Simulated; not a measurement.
# Cs2Te2Au2, a composed functional: a self-consistent calculation at fixed positions

Program: an electronic-structure code (development build), plane waves with its own PAW datasets. The cell is a known structure type with other elements put in, then strained and with its atoms displaced. It was generated, and needn't be a real material.

## Input

Lengths are in Å, energies in eV and positions fractional. Keys for the starting density, mixing and convergence are left out.

```yaml
crystal:
  lattice:
    - [4.835967, 0.069718, -0.056315]
    - [-2.357606, 4.028014, -0.055482]
    - [-0.124828, -0.214076, 10.524223]
  atoms:
    - { symbol: Cs, position: [0.97873, 0.972906, 0.006777] }
    - { symbol: Cs, position: [0.988236, 0.009265, 0.50309] }
    - { symbol: Te, position: [0.327148, 0.635979, 0.755024] }
    - { symbol: Te, position: [0.691562, 0.332563, 0.240529] }
    - { symbol: Au, position: [0.351253, 0.690628, 0.256663] }
    - { symbol: Au, position: [0.686616, 0.346931, 0.755591] }
kpoints:
  mp_grid: { grid: [4, 5, 2], shift: [0.5, 0.0, 0.5] }
magnetization:
  spin_polarized: false
scf:
  occupations: { method: fermi_dirac }
  lower_state_search: "off"
hamiltonian:
  pseudopotentials: { kind: paw }
  xc:
    exchange: { pbe: { weight: 1.0, kappa: 0.717, mu: 0.1148 } }
    correlation: { pbe: { weight: 1.0, beta: 0.0337 } }
basis:
  ecutwfc: 420
```

## Result

- Free energy: -50979.4839 eV per cell, -8496.5806 eV per atom (its zero depends on the PAW datasets)
- Energy extrapolated to zero smearing: -50979.4829 eV per cell
- Valence electrons: 88
- k-points at the start of the run: 20
- Spin: not polarised

Electrons near each atom are the smooth valence density's integral over a sphere (radii in Å: Cs 1.40, Te 1.40, Au 1.40). The spheres may overlap, only waves up to 11 Å⁻¹ are summed, and the values aren't ionic charges.

| Atom | Electrons |
|---|---|
| Cs 1 | 6.70 |
| Cs 2 | 6.69 |
| Te 3 | 14.16 |
| Te 4 | 14.17 |
| Au 5 | 17.84 |
| Au 6 | 17.84 |

Long-wave Fourier components of the smooth valence density, as the integral over the cell of the density times exp(-iG·r), in electrons:

| h k l | d, Å | Re | Im |
|---|---|---|---|
| 0 0 1 | 10.516 | 1.27 | -0.16 |
| 0 0 2 | 5.258 | -46.3 | 1.00 |
| 1 0 0 | 4.206 | -14.4 | 3.34 |
| 1 -1 0 | 4.102 | -17.6 | 2.33 |
| 0 1 0 | 4.059 | -17.6 | 0.81 |
| 1 0 -1 | 3.961 | 3.32 | -0.05 |
| 1 0 1 | 3.852 | -3.89 | 3.09 |
| 0 1 -1 | 3.839 | -6.90 | 4.58 |
| 1 -1 1 | 3.823 | 3.88 | 1.07 |
| 1 -1 -1 | 3.820 | -4.83 | -4.77 |
| 0 1 1 | 3.736 | 5.46 | -5.03 |
| 0 0 3 | 3.505 | -2.59 | -0.42 |
| 1 0 -2 | 3.352 | 26.4 | 0.08 |
| 0 1 -2 | 3.278 | 32.1 | 1.24 |

This state isn't known to be the ground state.
